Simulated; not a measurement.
# PbO3Fe, PBE with spin-orbit coupling: a self-consistent calculation at fixed positions

Program: an electronic-structure code (development build), plane waves with its own PAW datasets. The cell is a known structure type with other elements put in, at an estimated volume. It was generated, and needn't be a real material.

## Input

Lengths are in Å, energies in eV and positions fractional. Keys for the starting density, mixing and convergence are left out.

```yaml
crystal:
  lattice:
    - [2.906142, 2.909596, 0.0]
    - [2.906142, -2.909596, 0.0]
    - [0.0, 0.0, -4.079454]
  atoms:
    - { symbol: Pb, position: [0.0, 0.0, 0.0] }
    - { symbol: O, position: [0.482, 0.038, 0.5] }
    - { symbol: O, position: [0.962, 0.518, 0.5] }
    - { symbol: O, position: [0.48, 0.52, 0.0] }
    - { symbol: Fe, position: [0.469, 0.531, 0.5], spin: 4, spin_axis: [-0.37963, 0.80956, 0.44775] }
kpoints:
  mp_grid: { grid: [5, 5, 5], shift: [0.0, 0.0, 0.5] }
magnetization:
  noncollinear: true
  spin_orbit: true
scf:
  occupations: { method: fermi_dirac, width: 0.0827 }
hamiltonian:
  pseudopotentials: { kind: paw_fr }
  xc: pbe
basis:
  ecutwfc: 420
```

## Result

- Free energy: -18125.1979 eV per cell, -3625.0396 eV per atom (its zero depends on the PAW datasets)
- Energy extrapolated to zero smearing: -18125.1774 eV per cell
- Valence electrons: 48
- k-points at the start of the run: 125
- Spin: spinor wavefunctions
- Total spin moment of the cell: about (-1.5, 3.2, 1.8) μB

Electrons near each atom are the smooth valence density's integral over a sphere (radii in Å: Pb 1.40, O 0.95, Fe 1.40). The spheres may overlap, only waves up to 11 Å⁻¹ are summed, and the values aren't ionic charges. The spin moments are the program's own, under a smooth weight round each atom that overlaps its neighbours', so an atom can show some of a neighbour's spin and they needn't add up to the total.

| Atom | Electrons | Spin moment (x, y, z), μB |
|---|---|---|
| Pb 1 | 11.70 | -0.01, 0.01, 0.01 |
| O 2 | 5.51 | -0.14, 0.30, 0.16 |
| O 3 | 5.51 | -0.14, 0.30, 0.16 |
| O 4 | 5.52 | -0.14, 0.30, 0.17 |
| Fe 5 | 15.61 | -1.19, 2.54, 1.41 |

Long-wave Fourier components of the smooth valence density, as the integral over the cell of the density times exp(-iG·r), in electrons:

| h k l | d, Å | Re | Im |
|---|---|---|---|
| 0 1 0 | 4.112 | -8.27 | 2.48 |
| 1 0 0 | 4.112 | -8.27 | -2.48 |
| 0 0 1 | 4.080 | -8.45 | 0.00 |
| 1 -1 0 | 2.910 | 13.3 | 2.24 |
| 1 1 0 | 2.906 | 13.8 | 0.00 |
| 0 1 1 | 2.896 | 13.6 | -1.03 |
| 0 1 -1 | 2.896 | 13.6 | -1.03 |
| 1 0 1 | 2.896 | 13.6 | 1.03 |
| 1 0 -1 | 2.896 | 13.6 | 1.03 |
| 1 -1 1 | 2.369 | 7.13 | -0.21 |
| 1 -1 -1 | 2.369 | 7.13 | -0.21 |
| 1 1 1 | 2.367 | 6.91 | 0.00 |
| 1 1 -1 | 2.367 | 6.91 | 0.00 |
| 0 2 0 | 2.056 | 21.1 | -6.13 |

This state isn't known to be the ground state.
